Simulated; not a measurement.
# Li2As2W4Mg4, r2SCAN: a self-consistent calculation at fixed positions

Program: an electronic-structure code (development build), plane waves with its own PAW datasets. The cell is a stack of two films. It was generated, and needn't be a real material.

## Input

Lengths are in Å, energies in eV and positions fractional. Keys for the starting density, mixing and convergence are left out.

```yaml
crystal:
  lattice:
    - [4.451264, 0.009478, -0.073206]
    - [0.005066, -4.137922, -0.051056]
    - [-0.306854, 0.222954, 18.757045]
  atoms:
    - { symbol: Li, position: [0.451125, 0.304136, 0.027966] }
    - { symbol: Li, position: [0.377667, 0.722606, 0.156826] }
    - { symbol: As, position: [0.891417, 0.269371, 0.149789] }
    - { symbol: As, position: [0.933349, 0.75964, 0.093105] }
    - { symbol: W, position: [0.697112, 0.338067, 0.493502] }
    - { symbol: W, position: [0.697061, 0.40232, 0.85564] }
    - { symbol: W, position: [0.725433, 0.844859, 0.351555] }
    - { symbol: W, position: [0.723254, 0.76062, 0.733587] }
    - { symbol: Mg, position: [0.21732, 0.400769, 0.305145] }
    - { symbol: Mg, position: [0.235969, 0.406089, 0.669918] }
    - { symbol: Mg, position: [0.279334, 0.896966, 0.535885] }
    - { symbol: Mg, position: [0.197549, 0.903783, 0.908661] }
kpoints:
  mp_grid: { grid: [4, 4, 1], shift: [0.0, 0.0, 0.0] }
magnetization:
  spin_polarized: false
scf:
  occupations: { method: fermi_dirac, width: 0.0192 }
  lower_state_search: "off"
hamiltonian:
  pseudopotentials: { kind: paw }
  xc: r2scan
basis:
  ecutwfc: 500
```

## Result

- Free energy: -59412.5777 eV per cell, -4951.0481 eV per atom (its zero depends on the PAW datasets)
- Energy extrapolated to zero smearing: -59412.5704 eV per cell
- Valence electrons: 132
- k-points at the start of the run: 10
- Spin: not polarised

Electrons near each atom are the smooth valence density's integral over a sphere (radii in Å: Li 1.40, As 1.40, W 1.40, Mg 1.40). The spheres may overlap, only waves up to 11 Å⁻¹ are summed, and the values aren't ionic charges.

| Atom | Electrons |
|---|---|
| Li 1 | 2.33 |
| Li 2 | 2.71 |
| As 3 | 14.16 |
| As 4 | 14.26 |
| W 5 | 11.78 |
| W 6 | 11.88 |
| W 7 | 11.78 |
| W 8 | 11.88 |
| Mg 9 | 8.75 |
| Mg 10 | 8.76 |
| Mg 11 | 8.80 |
| Mg 12 | 8.72 |

Long-wave Fourier components of the smooth valence density, as its integral over the cell times exp(-iG·r), in electrons:

| h k l | d, Å | Re | Im |
|---|---|---|---|
| 0 0 1 | 18.745 | 1.25 | -3.28 |
| 0 0 2 | 9.373 | -3.94 | -4.13 |
| 0 0 3 | 6.248 | -15.2 | -12.8 |
| 0 0 4 | 4.686 | -19.2 | -7.40 |
| 1 0 0 | 4.449 | 10.6 | 17.8 |
| 1 0 -1 | 4.362 | 13.0 | 19.4 |
| 1 0 1 | 4.298 | 21.2 | -10.2 |
| 0 1 0 | 4.137 | -9.11 | 4.40 |
| 1 0 -2 | 4.072 | 2.79 | 12.1 |
| 0 1 -1 | 4.061 | 5.34 | 7.42 |
| 0 1 1 | 4.019 | -4.35 | 0.98 |
| 1 0 2 | 3.969 | -6.87 | -22.7 |
| 0 1 -2 | 3.819 | 13.4 | -3.05 |
| 0 1 2 | 3.751 | 10.5 | 3.00 |

This state isn't known to be the ground state.
